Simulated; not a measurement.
# Cd5Os5, a composed functional: a self-consistent calculation at fixed positions

Program: an electronic-structure code (development build), plane waves with its own PAW datasets. The cell is a known structure type with other elements put in, at an estimated volume. It was generated, and needn't be a real material.

## Input

Lengths are in Å, energies in eV and positions fractional. Keys for the starting density, mixing and convergence are left out.

```yaml
crystal:
  lattice:
    - [0.0, 4.53649743, 0.0]
    - [5.46450719, -2.26824872, 3.81983095]
    - [5.46397638, 2.26824872, -3.81983095]
  atoms:
    - { symbol: Cd, position: [0.0, 0.0, 0.0] }
    - { symbol: Cd, position: [0.016, 0.272, 0.24] }
    - { symbol: Cd, position: [0.984, 0.728, 0.76] }
    - { symbol: Cd, position: [0.337, 0.446, 0.772] }
    - { symbol: Cd, position: [0.663, 0.554, 0.228] }
    - { symbol: Os, position: [0.0, 0.5, 0.5] }
    - { symbol: Os, position: [0.698, 0.853, 0.457] }
    - { symbol: Os, position: [0.302, 0.147, 0.543] }
    - { symbol: Os, position: [0.395, 0.777, 0.987] }
    - { symbol: Os, position: [0.605, 0.223, 0.013] }
kpoints:
  mp_grid: { grid: [5, 3, 3], shift: [0.5, 0.0, 0.0] }
magnetization:
  spin_polarized: false
scf:
  occupations: { method: fermi_dirac }
  lower_state_search: "off"
hamiltonian:
  pseudopotentials: { kind: paw }
  xc:
    exchange: { pbe: { weight: 1.0, kappa: 0.815, mu: 0.1115 } }
    correlation: pbesol
basis:
  ecutwfc: 420
```

## Result

- Free energy: -97013.7985 eV per cell, -9701.3799 eV per atom (its zero depends on the PAW datasets)
- Energy extrapolated to zero smearing: -97013.5111 eV per cell
- Valence electrons: 180
- k-points at the start of the run: 23
- Spin: not polarised

Electrons near each atom are the smooth valence density's integral over a sphere (radii in Å: Cd 1.40, Os 1.40). The spheres may overlap, only waves up to 11 Å⁻¹ are summed, and the values aren't ionic charges.

| Atom | Electrons |
|---|---|
| Cd 1 | 19.12 |
| Cd 2 | 19.06 |
| Cd 3 | 19.06 |
| Cd 4 | 18.99 |
| Cd 5 | 18.99 |
| Os 6 | 14.49 |
| Os 7 | 14.41 |
| Os 8 | 14.41 |
| Os 9 | 14.51 |
| Os 10 | 14.51 |

Long-wave Fourier components of the smooth valence density, as its integral over the cell times exp(-iG·r), in electrons:

| h k l | d, Å | Re | Im |
|---|---|---|---|
| 0 1 0 | 6.262 | -13.3 | 0.00 |
| 0 0 1 | 6.261 | 12.2 | 0.00 |
| 0 1 1 | 5.464 | -4.51 | 0.00 |
| 1 0 1 | 4.190 | 23.6 | 0.00 |
| 1 -1 0 | 4.190 | 23.6 | 0.00 |
| 1 -1 1 | 3.901 | 16.5 | 0.00 |
| 1 0 0 | 3.901 | 16.5 | 0.00 |
| 0 1 -1 | 3.820 | 30.4 | 0.00 |
| 0 2 1 | 3.288 | -13.1 | 0.00 |
| 0 1 2 | 3.288 | 35.4 | 0.00 |
| 1 1 1 | 3.175 | -0.88 | 0.00 |
| 1 -2 0 | 3.175 | -0.89 | 0.00 |
| 1 0 2 | 3.175 | -11.4 | 0.00 |
| 1 -1 -1 | 3.175 | -11.4 | 0.00 |

This state isn't known to be the ground state.
